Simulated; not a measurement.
# Ir2Sb2, PBE: a self-consistent calculation at fixed positions

Program: an electronic-structure code (development build), plane waves with its own PAW datasets. The cell is a known structure type with other elements put in, at an estimated volume. It was generated, and needn't be a real material.

## Input

Lengths are in Å, energies in eV and positions fractional. Keys for the starting density, mixing and convergence are left out.

```yaml
crystal:
  lattice:
    - [5.64348462, 2.82174231, 2.82174231]
    - [2.82174231, 5.64348462, 2.82174231]
    - [2.82174231, 2.82174231, 5.64348462]
  atoms:
    - { symbol: Ir, position: [0.0, 0.0, 0.0], spin: 4.0 }
    - { symbol: Ir, position: [0.5, 0.5, 0.5], spin: 4.0 }
    - { symbol: Sb, position: [0.25, 0.25, 0.25] }
    - { symbol: Sb, position: [0.75, 0.75, 0.75] }
kpoints:
  mp_grid: { grid: [5, 5, 5], shift: [0.5, 0.5, 0.5] }
magnetization:
  spin_polarized: true
scf:
  occupations: { method: fermi_dirac, width: 0.0426 }
hamiltonian:
  pseudopotentials: { kind: paw }
  xc: pbe
basis:
  ecutwfc: 420
```

## Result

- Free energy: -36838.3143 eV per cell, -9209.5786 eV per atom (its zero depends on the PAW datasets)
- Energy extrapolated to zero smearing: -36838.3014 eV per cell
- Valence electrons: 64
- k-points at the start of the run: 19
- Spin: collinear, with every site's spin moment under 0.01 μB

Electrons near each atom are the smooth valence density's integral over a sphere (radii in Å: Ir 1.40, Sb 1.40). The spheres may overlap, only waves up to 11 Å⁻¹ are summed, and the values aren't ionic charges.

| Atom | Electrons |
|---|---|
| Ir 1 | 15.84 |
| Ir 2 | 15.84 |
| Sb 3 | 13.03 |
| Sb 4 | 13.03 |

Long-wave Fourier components of the smooth valence density, as the integral over the cell of the density times exp(-iG·r), in electrons:

| h k l | d, Å | Re | Im |
|---|---|---|---|
| 2 2 2 | 3.258 | 2.71 | 0.00 |
| 0 1 1 | 3.258 | 2.72 | 0.00 |
| 1 0 1 | 3.258 | 2.72 | 0.00 |
| 1 1 0 | 3.258 | 2.72 | 0.00 |
| 1 2 1 | 2.822 | 35.3 | 0.00 |
| 2 1 1 | 2.822 | 35.3 | 0.00 |
| 1 1 2 | 2.822 | 35.3 | 0.00 |
| 2 3 3 | 1.995 | 23.1 | 0.00 |
| 3 2 3 | 1.995 | 23.1 | 0.00 |
| 3 3 2 | 1.995 | 23.1 | 0.00 |
| 0 1 -1 | 1.995 | 23.0 | 0.00 |
| 1 0 -1 | 1.995 | 23.0 | 0.00 |
| 1 -1 0 | 1.995 | 23.0 | 0.00 |
| 3 3 4 | 1.702 | -1.43 | 0.00 |

This state isn't known to be the ground state.
